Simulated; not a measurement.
# K4Cu4Pd2, r2SCAN: a self-consistent calculation at fixed positions

Program: an electronic-structure code (development build), plane waves with its own PAW datasets. The cell is a known structure type with other elements put in, at an estimated volume. It was generated, and needn't be a real material.

## Input

Lengths are in Å, energies in eV and positions fractional. Keys for the starting density, mixing and convergence are left out.

```yaml
crystal:
  lattice:
    - [0.0, 0.0, 6.12865]
    - [6.819551, 0.0, 0.0]
    - [3.409775, 6.277584, -3.064325]
  atoms:
    - { symbol: K, position: [0.14639, 0.19291, 0.29278] }
    - { symbol: K, position: [0.85361, 0.80709, 0.70722] }
    - { symbol: K, position: [0.35361, 0.48569, 0.70722] }
    - { symbol: K, position: [0.64639, 0.51431, 0.29278] }
    - { symbol: Cu, position: [0.89408, 0.30419, 0.78816] }
    - { symbol: Cu, position: [0.10592, 0.69581, 0.21184] }
    - { symbol: Cu, position: [0.60592, 0.09235, 0.21184] }
    - { symbol: Cu, position: [0.39408, 0.90765, 0.78816] }
    - { symbol: Pd, position: [0.25, 0.0, 0.0] }
    - { symbol: Pd, position: [0.75, 0.0, 0.0] }
kpoints:
  mp_grid: { grid: [3, 3, 3], shift: [0.0, 0.0, 0.5] }
magnetization:
  spin_polarized: false
scf:
  occupations: { method: fermi_dirac }
  lower_state_search: "off"
hamiltonian:
  pseudopotentials: { kind: paw }
  xc: r2scan
basis:
  ecutwfc: 500
```

## Result

- Free energy: -46662.7216 eV per cell, -4666.2722 eV per atom (its zero depends on the PAW datasets)
- Energy extrapolated to zero smearing: -46662.7063 eV per cell
- Valence electrons: 148
- k-points at the start of the run: 8
- Spin: not polarised

Electrons near each atom are the smooth valence density's integral over a sphere (radii in Å: K 1.40, Cu 1.40, Pd 1.40). The spheres may overlap, only waves up to 11 Å⁻¹ are summed, and the values aren't ionic charges.

| Atom | Electrons |
|---|---|
| K 1 | 7.88 |
| K 2 | 7.88 |
| K 3 | 7.88 |
| K 4 | 7.88 |
| Cu 5 | 18.45 |
| Cu 6 | 18.45 |
| Cu 7 | 18.45 |
| Cu 8 | 18.45 |
| Pd 9 | 17.37 |
| Pd 10 | 17.37 |

Long-wave Fourier components of the smooth valence density, as its integral over the cell times exp(-iG·r), in electrons:

| h k l | d, Å | Re | Im |
|---|---|---|---|
| 0 0 1 | 6.278 | 41.4 | 0.00 |
| 0 1 0 | 5.993 | 40.4 | 0.00 |
| 0 1 1 | 5.993 | 40.4 | 0.00 |
| 1 1 1 | 3.688 | 39.1 | 0.00 |
| 1 1 -1 | 3.688 | -39.1 | 0.00 |
| 1 -1 0 | 3.688 | -39.1 | 0.00 |
| 1 -1 -2 | 3.688 | 39.1 | 0.00 |
| 0 1 2 | 3.567 | 29.4 | 0.00 |
| 0 1 -1 | 3.567 | 29.4 | 0.00 |
| 0 2 1 | 3.410 | -33.4 | 0.00 |
| 0 0 2 | 3.139 | -46.9 | 0.00 |
| 2 0 -1 | 3.064 | 55.9 | 0.00 |
| 0 2 0 | 2.996 | 14.5 | 0.00 |
| 0 2 2 | 2.996 | 14.5 | 0.00 |

This state isn't known to be the ground state.
